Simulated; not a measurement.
# Cs2I2Ag2Br2, HSE06: a self-consistent calculation at fixed positions

Program: an electronic-structure code (development build), plane waves with its own PAW datasets. The cell is a known structure type with other elements put in, at an estimated volume. It was generated, and needn't be a real material.

## Input

Lengths are in Å, energies in eV and positions fractional. Keys for the starting density, mixing and convergence are left out.

```yaml
crystal:
  lattice:
    - [4.842546, 0.0, 0.0]
    - [2.421273, -7.84914, 0.0]
    - [0.0, 0.0, -7.656353]
  atoms:
    - { symbol: Cs, position: [0.39647, 0.20706, 0.25] }
    - { symbol: Cs, position: [0.60353, 0.79294, 0.75] }
    - { symbol: I, position: [0.29755, 0.4049, 0.75] }
    - { symbol: I, position: [0.70245, 0.5951, 0.25] }
    - { symbol: Ag, position: [0.88317, 0.23366, 0.75] }
    - { symbol: Ag, position: [0.11683, 0.76634, 0.25] }
    - { symbol: Br, position: [0.0, 0.0, 0.5] }
    - { symbol: Br, position: [0.0, 0.0, 0.0] }
kpoints:
  mp_grid: { grid: [2, 1, 1], shift: [0, 0, 0] }
magnetization:
  spin_polarized: false
scf:
  occupations: { method: fermi_dirac, width: 0.0121 }
hamiltonian:
  pseudopotentials: { kind: paw }
  xc: hse06
basis:
  ecutwfc: 420
```

## Result

The hybrid ran on the mesh above. Its free energy and density were then corrected to a 4×3×3 mesh, by adding the change that a PBE run showed between the two meshes.

- Free energy: -47153.1292 eV per cell, -5894.1412 eV per atom (its zero depends on the PAW datasets)
- Valence electrons: 104
- k-points at the start of the run: 2
- Spin: not polarised

Electrons near each atom are the smooth valence density's integral over a sphere (radii in Å: Cs 1.40, I 1.40, Ag 1.40, Br 1.40). The spheres may overlap, only waves up to 11 Å⁻¹ are summed, and the values aren't ionic charges.

| Atom | Electrons |
|---|---|
| Cs 1 | 6.71 |
| Cs 2 | 6.71 |
| I 3 | 15.15 |
| I 4 | 15.15 |
| Ag 5 | 18.04 |
| Ag 6 | 18.04 |
| Br 7 | 6.18 |
| Br 8 | 6.18 |

Long-wave Fourier components of the smooth valence density, as its integral over the cell times exp(-iG·r), in electrons:

| h k l | d, Å | Re | Im |
|---|---|---|---|
| 0 1 0 | 7.849 | -5.81 | 0.00 |
| 0 1 1 | 5.481 | 37.2 | 0.00 |
| 0 1 -1 | 5.481 | -37.2 | 0.00 |
| 1 0 0 | 4.627 | 16.7 | 0.00 |
| 1 1 0 | 4.627 | 16.7 | 0.00 |
| 1 0 1 | 3.960 | -1.75 | 0.00 |
| 1 0 -1 | 3.960 | 1.75 | 0.00 |
| 1 1 1 | 3.960 | 1.75 | 0.00 |
| 1 1 -1 | 3.960 | -1.75 | 0.00 |
| 0 2 0 | 3.925 | -19.2 | 0.00 |
| 0 0 2 | 3.828 | -54.0 | 0.00 |
| 1 2 0 | 3.554 | 12.0 | 0.00 |
| 1 -1 0 | 3.554 | 12.0 | 0.00 |
| 0 2 1 | 3.493 | -19.6 | 0.00 |

This state isn't known to be the ground state.
